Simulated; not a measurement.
# F10Li4Zn2Bi4C4Mg2, PBE: a self-consistent calculation at fixed positions

Program: an electronic-structure code (development build), plane waves with its own PAW datasets. The cell is a stack of two films. It was generated, and needn't be a real material.

## Input

Lengths are in Å, energies in eV and positions fractional. Keys for the starting density, mixing and convergence are left out.

```yaml
crystal:
  lattice:
    - [4.403855, 0.028939, 0.012148]
    - [-1.024155, -7.313025, 0.041556]
    - [0.030114, -0.064978, 11.157013]
  atoms:
    - { symbol: F, position: [0.147408, 0.256427, 0.228136] }
    - { symbol: F, position: [0.734841, 0.752669, 0.230412] }
    - { symbol: F, position: [0.801359, 0.453762, 0.393916] }
    - { symbol: F, position: [0.796498, 0.064388, 0.068047] }
    - { symbol: F, position: [0.096937, 0.569278, 0.066507] }
    - { symbol: F, position: [0.092759, 0.953881, 0.396132] }
    - { symbol: Li, position: [0.462555, 0.331535, 0.358146] }
    - { symbol: Li, position: [0.459632, 0.184021, 0.106906] }
    - { symbol: Li, position: [0.439115, 0.690226, 0.10715] }
    - { symbol: Li, position: [0.43165, 0.830253, 0.361587] }
    - { symbol: Zn, position: [0.942215, 0.516469, 0.238366] }
    - { symbol: Zn, position: [0.946107, 0.002426, 0.234421] }
    - { symbol: F, position: [0.266905, 0.596612, 0.310699] }
    - { symbol: F, position: [0.250121, 0.923489, 0.14314] }
    - { symbol: F, position: [0.645796, 0.419303, 0.154351] }
    - { symbol: F, position: [0.643014, 0.102238, 0.311241] }
    - { symbol: Bi, position: [0.539179, 0.049705, 0.675958] }
    - { symbol: Bi, position: [0.951783, 0.846308, 0.918812] }
    - { symbol: Bi, position: [0.185961, 0.311385, 0.651294] }
    - { symbol: Bi, position: [0.580155, 0.109289, 0.900316] }
    - { symbol: C, position: [0.290802, 0.535494, 0.516984] }
    - { symbol: C, position: [0.690317, 0.329596, 0.765123] }
    - { symbol: C, position: [0.046423, 0.030563, 0.566878] }
    - { symbol: C, position: [0.44825, 0.823695, 0.811043] }
    - { symbol: Mg, position: [0.861352, 0.671274, 0.664965] }
    - { symbol: Mg, position: [0.255213, 0.479266, 0.910197] }
kpoints:
  mp_grid: { grid: [4, 3, 2], shift: [0.0, 0.0, 0.0] }
magnetization:
  spin_polarized: false
scf:
  occupations: { method: fermi_dirac, width: 0.0127 }
  lower_state_search: "off"
hamiltonian:
  pseudopotentials: { kind: paw }
  xc: pbe
basis:
  ecutwfc: 420
```

## Result

- Free energy: -69964.0479 eV per cell, -2690.9249 eV per atom (its zero depends on the PAW datasets)
- Energy extrapolated to zero smearing: -69964.0456 eV per cell
- Valence electrons: 202
- k-points at the start of the run: 14
- Spin: not polarised

Electrons near each atom are the smooth valence density's integral over a sphere (radii in Å: F 0.96, Li 1.40, Zn 1.40, Bi 1.40, C 1.06, Mg 1.40). The spheres may overlap, only waves up to 11 Å⁻¹ are summed, and the values aren't ionic charges.

| Atom | Electrons |
|---|---|
| F 1 | 6.75 |
| F 2 | 6.77 |
| F 3 | 6.74 |
| F 4 | 6.78 |
| F 5 | 6.76 |
| F 6 | 6.68 |
| Li 7 | 3.83 |
| Li 8 | 3.68 |
| Li 9 | 3.90 |
| Li 10 | 3.32 |
| Zn 11 | 13.32 |
| Zn 12 | 12.52 |
| F 13 | 6.83 |
| F 14 | 6.76 |
| F 15 | 6.83 |
| F 16 | 6.76 |
| Bi 17 | 13.23 |
| Bi 18 | 12.90 |
| Bi 19 | 13.09 |
| Bi 20 | 13.32 |
| C 21 | 3.20 |
| C 22 | 3.59 |
| C 23 | 3.31 |
| C 24 | 3.57 |
| Mg 25 | 8.65 |
| Mg 26 | 8.81 |

Long-wave Fourier components of the smooth valence density, as its integral over the cell times exp(-iG·r), in electrons:

| h k l | d, Å | Re | Im |
|---|---|---|---|
| 0 0 1 | 11.156 | 16.1 | -20.7 |
| 0 1 0 | 7.306 | 11.7 | -5.92 |
| 0 1 1 | 6.146 | 14.8 | 16.0 |
| 0 1 -1 | 6.079 | 0.47 | -1.72 |
| 0 0 2 | 5.578 | -36.8 | -6.62 |
| 0 1 2 | 4.459 | -7.33 | 7.75 |
| 0 1 -2 | 4.408 | 7.57 | 1.95 |
| 1 0 0 | 4.357 | 16.7 | 4.76 |
| 1 0 1 | 4.068 | 4.31 | -14.8 |
| 1 0 -1 | 4.049 | -6.29 | 24.4 |
| 1 -1 0 | 4.007 | -8.39 | -2.68 |
| 1 -1 -1 | 3.771 | -6.06 | 6.10 |
| 1 -1 1 | 3.771 | -8.74 | 0.28 |
| 0 0 3 | 3.719 | 16.4 | 28.9 |

This state isn't known to be the ground state.
